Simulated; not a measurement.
# Ca2Nb2O6, r2SCAN +U: a self-consistent calculation at fixed positions

Program: an electronic-structure code (development build), plane waves with its own PAW datasets. The cell is a known structure type with other elements put in, at an estimated volume. It was generated, and needn't be a real material.

## Input

Lengths are in Å, energies in eV and positions fractional. Keys for the starting density, mixing and convergence are left out.

```yaml
crystal:
  lattice:
    - [3.981101, 0.0, 0.0]
    - [0.0, 3.981101, 0.0]
    - [0.0, 0.0, 7.962202]
  symmetry: { detect: false, time_reversal: true }
  atoms:
    - { symbol: Ca, position: [0.0, 0.0, 0.0] }
    - { symbol: Ca, position: [0.0, 0.0, 0.5] }
    - { symbol: Nb, position: [0.5, 0.5, 0.25], spin: 1.0 }
    - { symbol: Nb, position: [0.5, 0.5, 0.75], spin: -1.0 }
    - { symbol: O, position: [0.5, 0.5, 0.0] }
    - { symbol: O, position: [0.5, 0.5, 0.5] }
    - { symbol: O, position: [0.0, 0.5, 0.25] }
    - { symbol: O, position: [0.0, 0.5, 0.75] }
    - { symbol: O, position: [0.5, 0.0, 0.25] }
    - { symbol: O, position: [0.5, 0.0, 0.75] }
kpoints:
  mp_grid: { grid: [5, 5, 3], shift: [0.0, 0.0, 0.5] }
magnetization:
  spin_polarized: true
scf:
  occupations: { method: fermi_dirac }
  lower_state_search: "off"
hamiltonian:
  pseudopotentials: { kind: paw }
  xc: r2scan
  hubbard:
    projectors: all-electron-ortho-atomic
    sites:
      - { l: d, u: 1.88, j: 0.99, site: 2 }
      - { l: d, u: 1.88, j: 0.99, site: 3 }
    double_counting: amf
basis:
  ecutwfc: 500
```

## Result

- Free energy: -16196.1675 eV per cell, -1619.6167 eV per atom (its zero depends on the PAW datasets)
- Energy extrapolated to zero smearing: -16196.1307 eV per cell
- Valence electrons: 82
- k-points at the start of the run: 38
- Spin: collinear
- Total spin moment of the cell: about -1.2 μB

Electrons near each atom are the smooth valence density's integral over a sphere (radii in Å: Ca 1.40, Nb 1.40, O 0.95). The spheres may overlap, only waves up to 11 Å⁻¹ are summed, and the values aren't ionic charges. The spin moments are the program's own, from other spheres that don't overlap.

| Atom | Electrons | Spin moment, μB |
|---|---|---|
| Ca 1 | 8.29 | -0.01 |
| Ca 2 | 8.29 | -0.01 |
| Nb 3 | 12.20 | -0.26 |
| Nb 4 | 12.20 | -0.26 |
| O 5 | 5.81 | 0.00 |
| O 6 | 5.81 | 0.00 |
| O 7 | 5.81 | -0.01 |
| O 8 | 5.81 | -0.01 |
| O 9 | 5.81 | -0.01 |
| O 10 | 5.81 | -0.01 |

Long-wave Fourier components of the smooth valence density, as the integral over the cell of the density times exp(-iG·r), in electrons:

| h k l | d, Å | Re | Im |
|---|---|---|---|
| 0 0 2 | 3.981 | -14.1 | 0.00 |
| 0 1 0 | 3.981 | -14.0 | 0.00 |
| 1 0 0 | 3.981 | -14.0 | 0.00 |
| 0 1 2 | 2.815 | 14.3 | 0.00 |
| 0 1 -2 | 2.815 | 14.3 | 0.00 |
| 1 0 2 | 2.815 | 14.3 | 0.00 |
| 1 0 -2 | 2.815 | 14.3 | 0.00 |
| 1 1 0 | 2.815 | 14.3 | 0.00 |
| 1 -1 0 | 2.815 | 14.3 | 0.00 |
| 1 1 2 | 2.299 | 20.9 | 0.00 |
| 1 1 -2 | 2.299 | 20.9 | 0.00 |
| 1 -1 2 | 2.299 | 20.9 | 0.00 |
| 1 -1 -2 | 2.299 | 20.9 | 0.00 |
| 0 0 4 | 1.991 | 32.7 | 0.00 |

This state isn't known to be the ground state.
